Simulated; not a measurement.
# SnBaO3, PBE: a self-consistent calculation at fixed positions

Program: an electronic-structure code (development build), plane waves with its own PAW datasets. The cell matches entry 1538370 of the Crystallography Open Database, at 0.990 times its volume per atom.

## Input

Lengths are in Å, energies in eV and positions fractional. Keys for the starting density, mixing and convergence are left out.

```yaml
crystal:
  lattice:
    - [4.095242, 0.0, 0.0]
    - [0.0, 4.095242, 0.0]
    - [0.0, 0.0, 4.095242]
  atoms:
    - { symbol: Sn, position: [0.0, 0.0, 0.0] }
    - { symbol: Ba, position: [0.5, 0.5, 0.5] }
    - { symbol: O, position: [0.5, 0.0, 0.0] }
    - { symbol: O, position: [0.0, 0.5, 0.0] }
    - { symbol: O, position: [0.0, 0.0, 0.5] }
kpoints:
  mp_grid: { grid: [5, 5, 5], shift: [0.5, 0.5, 0.5] }
magnetization:
  spin_polarized: false
scf:
  occupations: { method: gaussian, width: 0.0318 }
  lower_state_search: "off"
hamiltonian:
  pseudopotentials: { kind: paw }
  xc: pbe
basis:
  ecutwfc: 420
```

## Result

- Free energy: -13679.3745 eV per cell, -2735.8749 eV per atom (its zero depends on the PAW datasets)
- Energy extrapolated to zero smearing: -13679.3745 eV per cell
- Valence electrons: 42
- k-points at the start of the run: 10
- Spin: not polarised

Electrons near each atom are the smooth valence density's integral over a sphere (radii in Å: Sn 1.40, Ba 1.40, O 0.95). The spheres may overlap, only waves up to 11 Å⁻¹ are summed, and the values aren't ionic charges.

| Atom | Electrons |
|---|---|
| Sn 1 | 12.82 |
| Ba 2 | 7.41 |
| O 3 | 5.75 |
| O 4 | 5.75 |
| O 5 | 5.75 |

Long-wave Fourier components of the smooth valence density, as its integral over the cell times exp(-iG·r), in electrons:

| h k l | d, Å | Re | Im |
|---|---|---|---|
| 0 0 1 | 4.095 | 9.77 | 0.00 |
| 0 1 0 | 4.095 | 9.77 | 0.00 |
| 1 0 0 | 4.095 | 9.77 | 0.00 |
| 0 1 1 | 2.896 | 6.56 | 0.00 |
| 0 1 -1 | 2.896 | 6.56 | 0.00 |
| 1 0 1 | 2.896 | 6.56 | 0.00 |
| 1 0 -1 | 2.896 | 6.56 | 0.00 |
| 1 1 0 | 2.896 | 6.56 | 0.00 |
| 1 -1 0 | 2.896 | 6.56 | 0.00 |
| 1 1 1 | 2.364 | -6.66 | 0.00 |
| 1 1 -1 | 2.364 | -6.66 | 0.00 |
| 1 -1 1 | 2.364 | -6.66 | 0.00 |
| 1 -1 -1 | 2.364 | -6.66 | 0.00 |
| 0 0 2 | 2.048 | 16.0 | 0.00 |

This state isn't known to be the ground state.
